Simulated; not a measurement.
# Ba2CuBrO2, HSE06: a self-consistent calculation at fixed positions

Program: an electronic-structure code (development build), plane waves with its own PAW datasets. The cell is strained, with displaced atoms. It was generated, and needn't be a real material.

## Input

Lengths are in Å, energies in eV and positions fractional. Keys for the starting density, mixing and convergence are left out.

```yaml
crystal:
  lattice:
    - [4.37252, 0.165895, 0.030085]
    - [-2.042591, 3.640929, -0.005021]
    - [-2.06946, 1.18485, 9.844916]
  atoms:
    - { symbol: Ba, position: [0.769475, 0.252753, 0.240496] }
    - { symbol: Ba, position: [0.281009, 0.761725, 0.751179] }
    - { symbol: Cu, position: [0.523889, 0.500102, 0.502178] }
    - { symbol: Br, position: [0.0177, 0.000792, 0.001288] }
    - { symbol: O, position: [0.425694, 0.567331, 0.31289] }
    - { symbol: O, position: [0.528695, 0.42991, 0.687853] }
kpoints:
  mp_grid: { grid: [2, 2, 1], shift: [0, 0, 0] }
magnetization:
  spin_polarized: false
scf:
  occupations: { method: methfessel_paxton, width: 0.0909 }
hamiltonian:
  pseudopotentials: { kind: paw }
  xc: hse06
basis:
  ecutwfc: 420
```

## Result

The hybrid ran on the mesh above. Its free energy and density were then corrected to a 5×5×2 mesh, by adding the change that a PBE run showed between the two meshes.

- Free energy: -22459.8327 eV per cell, -3743.3054 eV per atom (its zero depends on the PAW datasets)
- Valence electrons: 58
- k-points at the start of the run: 4
- Spin: not polarised

Electrons near each atom are the smooth valence density's integral over a sphere (radii in Å: Ba 1.40, Cu 1.40, Br 1.40, O 0.95). The spheres may overlap, only waves up to 11 Å⁻¹ are summed, and the values aren't ionic charges.

| Atom | Electrons |
|---|---|
| Ba 1 | 7.37 |
| Ba 2 | 7.42 |
| Cu 3 | 18.95 |
| Br 4 | 6.14 |
| O 5 | 5.66 |
| O 6 | 5.71 |

Long-wave Fourier components of the smooth valence density, as its integral over the cell times exp(-iG·r), in electrons:

| h k l | d, Å | Re | Im |
|---|---|---|---|
| 0 0 1 | 9.856 | -15.9 | 0.22 |
| 0 0 2 | 4.928 | 1.46 | -1.16 |
| 1 0 0 | 3.868 | -21.9 | 0.53 |
| 1 0 -1 | 3.752 | 17.0 | 0.17 |
| 0 1 0 | 3.685 | -20.9 | -0.09 |
| 1 -1 -1 | 3.611 | -21.2 | 0.51 |
| 0 1 1 | 3.608 | 17.8 | -0.05 |
| 1 -1 0 | 3.544 | 17.5 | -0.74 |
| 1 0 1 | 3.466 | 28.2 | -3.98 |
| 0 1 -1 | 3.314 | 26.4 | -0.37 |
| 0 0 3 | 3.285 | -3.55 | 0.40 |
| 1 -1 -2 | 3.256 | 25.8 | -3.45 |
| 1 0 -2 | 3.231 | -7.59 | 2.25 |
| 0 1 2 | 3.153 | -9.10 | 0.36 |

This state isn't known to be the ground state.
